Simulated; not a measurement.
# Sn3O4H3P, a composed functional: a self-consistent calculation at fixed positions

Program: an electronic-structure code (development build), plane waves with its own PAW datasets. The cell is a known structure type with other elements put in, then strained and with its atoms displaced. It was generated, and needn't be a real material.

## Input

Lengths are in Å, energies in eV and positions fractional. Keys for the starting density, mixing and convergence are left out.

```yaml
crystal:
  lattice:
    - [5.672867, 3.413528, 1.532348]
    - [-5.577825, 3.2365, 1.559551]
    - [-0.10579, -6.631171, 1.504598]
  atoms:
    - { symbol: Sn, position: [0.63209, 0.628619, 0.264956] }
    - { symbol: Sn, position: [0.284411, 0.641222, 0.63029] }
    - { symbol: Sn, position: [0.637451, 0.286076, 0.641392] }
    - { symbol: O, position: [0.18838, 0.170401, 0.976623] }
    - { symbol: O, position: [0.959155, 0.169192, 0.165056] }
    - { symbol: O, position: [0.187, 0.976523, 0.188614] }
    - { symbol: H, position: [0.357568, 0.486284, 0.819623] }
    - { symbol: H, position: [0.827909, 0.371348, 0.480142] }
    - { symbol: H, position: [0.488208, 0.827709, 0.358266] }
    - { symbol: O, position: [0.646655, 0.655197, 0.65128] }
    - { symbol: P, position: [0.009954, 0.006363, 0.007596] }
kpoints:
  mp_grid: { grid: [4, 4, 4], shift: [0.0, 0.0, 0.0] }
magnetization:
  spin_polarized: false
scf:
  occupations: { method: cold, width: 0.0765 }
  lower_state_search: "off"
hamiltonian:
  pseudopotentials: { kind: paw }
  xc:
    exchange: { pbe: { weight: 1.0, kappa: 0.513, mu: 0.2243 } }
    correlation: pbesol
total_charge: -1
basis:
  ecutwfc: 420
```

## Result

- Free energy: -21149.9046 eV per cell, -1922.7186 eV per atom (its zero depends on the PAW datasets)
- Energy extrapolated to zero smearing: -21149.9040 eV per cell
- Valence electrons: 75
- k-points at the start of the run: 36
- Spin: not polarised

Electrons near each atom are the smooth valence density's integral over a sphere (radii in Å: Sn 1.40, O 0.95, H 0.66, P 1.39). The spheres may overlap, only waves up to 11 Å⁻¹ are summed, and the values aren't ionic charges.

| Atom | Electrons |
|---|---|
| Sn 1 | 12.21 |
| Sn 2 | 12.22 |
| Sn 3 | 12.26 |
| O 4 | 6.05 |
| O 5 | 6.02 |
| O 6 | 6.08 |
| H 7 | 0.64 |
| H 8 | 0.61 |
| H 9 | 0.63 |
| O 10 | 5.83 |
| P 11 | 11.10 |

Long-wave Fourier components of the smooth valence density, as its integral over the cell times exp(-iG·r), in electrons:

| h k l | d, Å | Re | Im |
|---|---|---|---|
| 1 0 -1 | 5.794 | 13.9 | 0.21 |
| 0 1 -1 | 5.638 | 13.9 | 0.65 |
| 1 -1 0 | 5.623 | 13.9 | 0.21 |
| 1 0 0 | 4.170 | -8.02 | 1.07 |
| 0 1 0 | 4.164 | -6.76 | 1.28 |
| 0 0 1 | 4.160 | -5.87 | 0.81 |
| 1 1 -1 | 3.391 | 11.1 | -13.9 |
| 1 -1 -1 | 3.372 | 12.7 | 13.5 |
| 1 1 -2 | 3.317 | -6.19 | 28.5 |
| 1 -1 1 | 3.317 | 12.1 | -14.0 |
| 2 -1 -1 | 3.308 | -9.43 | -27.4 |
| 1 -2 1 | 3.221 | -8.25 | 26.9 |
| 2 0 -1 | 2.926 | 7.38 | 10.1 |
| 1 0 -2 | 2.915 | 7.98 | -10.8 |

This state isn't known to be the ground state.
